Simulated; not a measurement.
# Ti6N6I6, PBE: a self-consistent calculation at fixed positions

Program: an electronic-structure code (development build), plane waves with its own PAW datasets. The cell is a slab in vacuum. It was generated, and needn't be a real material.

## Input

Lengths are in Å, energies in eV and positions fractional. Keys for the starting density, mixing and convergence are left out.

```yaml
crystal:
  lattice:
    - [8.753178, 0.0, 0.0]
    - [0.010256, -3.657581, 0.0]
    - [0.0, 0.0, 23.56836]
  atoms:
    - { symbol: Ti, position: [0.092027, 0.478523, 0.052353] }
    - { symbol: Ti, position: [0.096622, 0.432928, 0.224904] }
    - { symbol: Ti, position: [0.093278, 0.525045, 0.407644] }
    - { symbol: Ti, position: [0.922479, 0.048782, 0.129866] }
    - { symbol: Ti, position: [0.927605, 0.993905, 0.317853] }
    - { symbol: Ti, position: [0.929497, 0.951796, 0.495424] }
    - { symbol: "N", position: [0.958228, 0.941192, 0.043506] }
    - { symbol: "N", position: [0.939275, 0.987338, 0.234232] }
    - { symbol: "N", position: [0.963114, 0.919364, 0.395617] }
    - { symbol: "N", position: [0.056566, 0.546115, 0.124732] }
    - { symbol: "N", position: [0.0769, 0.492313, 0.298655] }
    - { symbol: "N", position: [0.053985, 0.44751, 0.50684] }
    - { symbol: I, position: [0.326183, 0.01305, 0.034132] }
    - { symbol: I, position: [0.334458, 0.991853, 0.230202] }
    - { symbol: I, position: [0.328623, 0.009936, 0.412783] }
    - { symbol: I, position: [0.673534, 0.437972, 0.139709] }
    - { symbol: I, position: [0.658055, 0.514617, 0.318022] }
    - { symbol: I, position: [0.699399, 0.533162, 0.4941] }
kpoints:
  mp_grid: { grid: [2, 5, 1], shift: [0.0, 0.5, 0.0] }
magnetization:
  spin_polarized: false
scf:
  occupations: { method: fermi_dirac }
  lower_state_search: "off"
hamiltonian:
  pseudopotentials: { kind: paw }
  xc: pbe
basis:
  ecutwfc: 420
```

## Result

- Free energy: -62391.0353 eV per cell, -3466.1686 eV per atom (its zero depends on the PAW datasets)
- Energy extrapolated to zero smearing: -62390.9864 eV per cell
- Valence electrons: 204
- k-points at the start of the run: 6
- Spin: not polarised

Electrons near each atom are the smooth valence density's integral over a sphere (radii in Å: Ti 1.40, N 1.02, I 1.40). The spheres may overlap, only waves up to 11 Å⁻¹ are summed, and the values aren't ionic charges.

| Atom | Electrons |
|---|---|
| Ti 1 | 11.49 |
| Ti 2 | 11.39 |
| Ti 3 | 11.04 |
| Ti 4 | 10.92 |
| Ti 5 | 11.23 |
| Ti 6 | 10.84 |
| N 7 | 4.64 |
| N 8 | 4.69 |
| N 9 | 4.92 |
| N 10 | 4.94 |
| N 11 | 4.83 |
| N 12 | 4.58 |
| I 13 | 15.14 |
| I 14 | 15.14 |
| I 15 | 15.13 |
| I 16 | 15.11 |
| I 17 | 15.07 |
| I 18 | 15.17 |

Long-wave Fourier components of the smooth valence density, as the integral over the cell of the density times exp(-iG·r), in electrons:

| h k l | d, Å | Re | Im |
|---|---|---|---|
| 0 0 1 | 23.568 | -15.9 | -117 |
| 0 0 2 | 11.784 | 16.5 | -2.29 |
| 1 0 0 | 8.753 | 40.7 | -4.38 |
| 1 0 1 | 8.206 | -8.06 | -39.8 |
| 1 0 -1 | 8.206 | -0.21 | 3.93 |
| 0 0 3 | 7.856 | -12.7 | -33.2 |
| 1 0 2 | 7.027 | 12.7 | -6.51 |
| 1 0 -2 | 7.027 | 0.49 | 1.83 |
| 0 0 4 | 5.892 | 19.1 | -8.56 |
| 1 0 3 | 5.847 | -12.7 | -33.0 |
| 1 0 -3 | 5.847 | 0.72 | -13.6 |
| 1 0 4 | 4.888 | 15.6 | -21.3 |
| 1 0 -4 | 4.888 | -12.3 | -6.20 |
| 0 0 5 | 4.714 | -14.5 | -21.4 |

This state isn't known to be the ground state.
